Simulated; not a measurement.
# Se4Na4K4, r2SCAN: a self-consistent calculation at fixed positions

Program: an electronic-structure code (development build), plane waves with its own PAW datasets. The cell is strained, with displaced atoms. It was generated, and needn't be a real material.

## Input

Lengths are in Å, energies in eV and positions fractional. Keys for the starting density, mixing and convergence are left out.

```yaml
crystal:
  lattice:
    - [7.855105, -0.266573, -0.183759]
    - [-0.159256, 4.950549, 0.129472]
    - [-0.19716, 0.232523, 8.688614]
  atoms:
    - { symbol: Se, position: [0.241041, 0.223427, 0.39995] }
    - { symbol: Se, position: [0.288914, 0.7351, 0.873474] }
    - { symbol: Se, position: [0.717321, 0.26216, 0.102809] }
    - { symbol: Se, position: [0.780258, 0.744643, 0.624631] }
    - { symbol: Na, position: [0.333369, 0.235359, 0.055923] }
    - { symbol: Na, position: [0.144966, 0.738144, 0.560635] }
    - { symbol: Na, position: [0.876981, 0.237402, 0.431196] }
    - { symbol: Na, position: [0.618741, 0.75749, 0.942754] }
    - { symbol: K, position: [0.488651, 0.241956, 0.696453] }
    - { symbol: K, position: [0.036972, 0.8004, 0.228167] }
    - { symbol: K, position: [0.995907, 0.210936, 0.82319] }
    - { symbol: K, position: [0.474483, 0.727965, 0.313825] }
kpoints:
  mp_grid: { grid: [3, 4, 2], shift: [0.0, 0.5, 0.0] }
magnetization:
  spin_polarized: false
scf:
  occupations: { method: fermi_dirac }
  lower_state_search: "off"
hamiltonian:
  pseudopotentials: { kind: paw }
  xc: r2scan
basis:
  ecutwfc: 500
```

## Result

- Free energy: -34051.4810 eV per cell, -2837.6234 eV per atom (its zero depends on the PAW datasets)
- Energy extrapolated to zero smearing: -34051.4810 eV per cell
- Valence electrons: 136
- k-points at the start of the run: 12
- Spin: not polarised

Electrons near each atom are the smooth valence density's integral over a sphere (radii in Å: Se 1.40, Na 1.40, K 1.40). The spheres may overlap, only waves up to 11 Å⁻¹ are summed, and the values aren't ionic charges.

| Atom | Electrons |
|---|---|
| Se 1 | 15.12 |
| Se 2 | 15.08 |
| Se 3 | 15.01 |
| Se 4 | 15.01 |
| Na 5 | 8.27 |
| Na 6 | 8.31 |
| Na 7 | 8.26 |
| Na 8 | 8.35 |
| K 9 | 7.86 |
| K 10 | 7.86 |
| K 11 | 7.83 |
| K 12 | 7.85 |

Long-wave Fourier components of the smooth valence density, as the integral over the cell of the density times exp(-iG·r), in electrons:

| h k l | d, Å | Re | Im |
|---|---|---|---|
| 0 0 1 | 8.673 | -1.08 | 2.68 |
| 1 0 0 | 7.837 | -2.41 | -5.79 |
| 1 0 -1 | 5.945 | -15.1 | 4.23 |
| 1 0 1 | 5.693 | -18.9 | 1.72 |
| 0 1 0 | 4.938 | 3.80 | -0.01 |
| 0 1 1 | 4.387 | -23.2 | -4.52 |
| 0 0 2 | 4.337 | 9.46 | 4.57 |
| 1 -1 0 | 4.304 | 2.70 | -0.83 |
| 0 1 -1 | 4.200 | 20.9 | -0.63 |
| 1 1 0 | 4.061 | 5.31 | -3.59 |
| 1 -1 -1 | 3.964 | -13.6 | 4.39 |
| 2 0 0 | 3.918 | -28.7 | 3.86 |
| 1 0 -2 | 3.866 | -34.8 | 0.01 |
| 1 -1 1 | 3.755 | -19.8 | 4.87 |

This state isn't known to be the ground state.
